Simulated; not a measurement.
# Hf2V4, PBE with spin-orbit coupling: a self-consistent calculation at fixed positions

Program: an electronic-structure code (development build), plane waves with its own PAW datasets. The cell is strained, with displaced atoms. It was generated, and needn't be a real material.

## Input

Lengths are in Å, energies in eV and positions fractional. Keys for the starting density, mixing and convergence are left out.

```yaml
crystal:
  lattice:
    - [0.029762, 3.700809, 3.73832]
    - [3.718378, 0.010978, 3.757104]
    - [3.743193, 3.744407, -0.013836]
  atoms:
    - { symbol: Hf, position: [0.988886, 0.029505, 0.966213] }
    - { symbol: Hf, position: [0.263842, 0.224553, 0.277442] }
    - { symbol: V, position: [0.621928, 0.608884, 0.642595], spin: 2, spin_axis: [-0.02322, -0.20265, -0.97898] }
    - { symbol: V, position: [0.044863, 0.628899, 0.671316], spin: 2, spin_axis: [-0.02322, -0.20265, -0.97898] }
    - { symbol: V, position: [0.626512, 0.612316, 0.163807], spin: 2, spin_axis: [-0.02322, -0.20265, -0.97898] }
    - { symbol: V, position: [0.578232, 0.152102, 0.637824], spin: 2, spin_axis: [-0.02322, -0.20265, -0.97898] }
kpoints:
  mp_grid: { grid: [4, 4, 4], shift: [0.0, 0.0, 0.5] }
magnetization:
  noncollinear: true
  spin_orbit: true
scf:
  occupations: { method: methfessel_paxton, width: 0.2802 }
hamiltonian:
  pseudopotentials: { kind: paw_fr }
  xc: pbe
basis:
  ecutwfc: 420
```

## Result

- Free energy: -43129.1826 eV per cell, -7188.1971 eV per atom (its zero depends on the PAW datasets)
- Energy extrapolated to zero smearing: -43129.1744 eV per cell
- Valence electrons: 104
- k-points at the start of the run: 64
- Spin: spinor wavefunctions, with every site's spin moment under 0.01 μB

Electrons near each atom are the smooth valence density's integral over a sphere (radii in Å: Hf 1.40, V 1.40). The spheres may overlap, only waves up to 11 Å⁻¹ are summed, and the values aren't ionic charges.

| Atom | Electrons |
|---|---|
| Hf 1 | 23.98 |
| Hf 2 | 23.95 |
| V 3 | 12.42 |
| V 4 | 12.41 |
| V 5 | 12.35 |
| V 6 | 12.37 |

Long-wave Fourier components of the smooth valence density, as its integral over the cell times exp(-iG·r), in electrons:

| h k l | d, Å | Re | Im |
|---|---|---|---|
| 0 0 1 | 4.338 | 4.22 | -0.07 |
| 1 1 1 | 4.316 | 9.00 | 8.24 |
| 0 1 0 | 4.299 | 6.95 | -12.4 |
| 1 0 0 | 4.270 | 5.28 | -2.88 |
| 1 1 0 | 3.755 | -3.94 | -4.81 |
| 1 0 1 | 3.717 | 1.44 | 10.3 |
| 0 1 1 | 3.716 | 0.90 | 0.82 |
| 0 1 -1 | 2.653 | 29.7 | 0.90 |
| 1 1 2 | 2.647 | 31.0 | 3.32 |
| 1 2 1 | 2.643 | 31.6 | 0.21 |
| 1 0 -1 | 2.639 | 33.3 | -4.30 |
| 2 1 1 | 2.630 | 32.2 | -4.22 |
| 1 -1 0 | 2.609 | 32.1 | -8.25 |
| 1 1 -1 | 2.268 | 28.6 | -21.0 |

This state isn't known to be the ground state.
